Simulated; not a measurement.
# Y2C2I2, r2SCAN: a self-consistent calculation at fixed positions

Program: an electronic-structure code (development build), plane waves with its own PAW datasets. The cell is a known structure type with other elements put in, then strained and with its atoms displaced. It was generated, and needn't be a real material.

## Input

Lengths are in Å, energies in eV and positions fractional. Keys for the starting density, mixing and convergence are left out.

```yaml
crystal:
  lattice:
    - [0.011257, 3.894785, -0.00107]
    - [3.555176, -1.936948, 0.046151]
    - [0.405105, 0.004454, -10.318128]
  atoms:
    - { symbol: "Y", position: [0.159122, 0.292802, 0.85658] }
    - { symbol: "Y", position: [0.866722, 0.714115, 0.135344] }
    - { symbol: C, position: [0.418996, 0.856122, 0.972414] }
    - { symbol: C, position: [0.561675, 0.140096, 0.036623] }
    - { symbol: I, position: [0.187693, 0.356396, 0.322777] }
    - { symbol: I, position: [0.828914, 0.633527, 0.656563] }
kpoints:
  mp_grid: { grid: [5, 5, 2], shift: [0.5, 0.0, 0.5] }
magnetization:
  spin_polarized: false
scf:
  occupations: { method: fermi_dirac, width: 0.0366 }
  lower_state_search: "off"
hamiltonian:
  pseudopotentials: { kind: paw }
  xc: r2scan
basis:
  ecutwfc: 500
```

## Result

- Free energy: -23284.6292 eV per cell, -3880.7715 eV per atom (its zero depends on the PAW datasets)
- Energy extrapolated to zero smearing: -23284.6234 eV per cell
- Valence electrons: 64
- k-points at the start of the run: 25
- Spin: not polarised

Electrons near each atom are the smooth valence density's integral over a sphere (radii in Å: Y 1.40, C 1.06, I 1.40). The spheres may overlap, only waves up to 11 Å⁻¹ are summed, and the values aren't ionic charges.

| Atom | Electrons |
|---|---|
| Y 1 | 8.87 |
| Y 2 | 8.97 |
| C 3 | 4.46 |
| C 4 | 4.47 |
| I 5 | 15.22 |
| I 6 | 15.18 |

Long-wave Fourier components of the smooth valence density, as the integral over the cell of the density times exp(-iG·r), in electrons:

| h k l | d, Å | Re | Im |
|---|---|---|---|
| 0 0 1 | 10.322 | 4.40 | -0.94 |
| 0 0 2 | 5.161 | -10.6 | -2.35 |
| 0 1 0 | 3.560 | -14.6 | -0.34 |
| 0 0 3 | 3.441 | 16.2 | 3.18 |
| 1 0 0 | 3.425 | 12.0 | -1.39 |
| 1 -1 0 | 3.409 | 11.8 | -1.48 |
| 0 1 1 | 3.393 | 1.53 | -0.73 |
| 0 1 -1 | 3.338 | 15.2 | -0.04 |
| 1 0 1 | 3.264 | -14.3 | -1.05 |
| 1 -1 -1 | 3.248 | -14.0 | 1.89 |
| 1 0 -1 | 3.238 | 4.65 | -1.60 |
| 1 -1 1 | 3.225 | 5.22 | -0.31 |
| 0 1 2 | 2.967 | 30.8 | 3.41 |
| 0 1 -2 | 2.895 | -11.5 | 1.59 |

This state isn't known to be the ground state.
